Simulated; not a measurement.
# La2Mg2, PBE: a self-consistent calculation at fixed positions

Program: an electronic-structure code (development build), plane waves with its own PAW datasets. The cell is strained, with displaced atoms. It was generated, and needn't be a real material.

## Input

Lengths are in Å, energies in eV and positions fractional. Keys for the starting density, mixing and convergence are left out.

```yaml
crystal:
  lattice:
    - [8.264455, 0.093998, -0.188223]
    - [0.046999, 4.064257, 0.03274]
    - [-0.094111, 0.03274, 4.061066]
  atoms:
    - { symbol: La, position: [0.988835, 0.030589, 0.979114] }
    - { symbol: La, position: [0.487058, 0.008916, 0.041451] }
    - { symbol: Mg, position: [0.24056, 0.49858, 0.499677] }
    - { symbol: Mg, position: [0.74661, 0.410878, 0.470071] }
kpoints:
  mp_grid: { grid: [2, 5, 5], shift: [0.5, 0.0, 0.5] }
magnetization:
  spin_polarized: false
scf:
  occupations: { method: fermi_dirac }
  lower_state_search: "off"
hamiltonian:
  pseudopotentials: { kind: paw }
  xc: pbe
basis:
  ecutwfc: 420
```

## Result

- Free energy: -16347.8737 eV per cell, -4086.9684 eV per atom (its zero depends on the PAW datasets)
- Energy extrapolated to zero smearing: -16347.7867 eV per cell
- Valence electrons: 42
- k-points at the start of the run: 25
- Spin: not polarised

Electrons near each atom are the smooth valence density's integral over a sphere (radii in Å: La 1.40, Mg 1.40). The spheres may overlap, only waves up to 11 Å⁻¹ are summed, and the values aren't ionic charges.

| Atom | Electrons |
|---|---|
| La 1 | 8.17 |
| La 2 | 8.16 |
| Mg 3 | 8.84 |
| Mg 4 | 8.88 |

Long-wave Fourier components of the smooth valence density, as its integral over the cell times exp(-iG·r), in electrons:

| h k l | d, Å | Re | Im |
|---|---|---|---|
| 1 0 0 | 8.256 | 0.37 | -0.09 |
| 2 0 0 | 4.128 | -4.05 | 0.55 |
| 0 1 0 | 4.063 | -2.98 | -5.87 |
| 0 0 1 | 4.057 | -4.20 | -2.29 |
| 1 0 -1 | 3.710 | -1.43 | -2.03 |
| 1 1 0 | 3.680 | 3.70 | 0.48 |
| 1 -1 0 | 3.612 | -4.45 | 1.72 |
| 1 0 1 | 3.577 | 1.09 | 2.08 |
| 2 0 -1 | 2.963 | 21.2 | 1.39 |
| 2 1 0 | 2.930 | 20.2 | 5.07 |
| 0 1 1 | 2.896 | 19.2 | 3.44 |
| 2 -1 0 | 2.862 | 19.8 | -0.70 |
| 0 1 -1 | 2.847 | 20.2 | 2.16 |
| 2 0 1 | 2.829 | 20.4 | 2.98 |

This state isn't known to be the ground state.
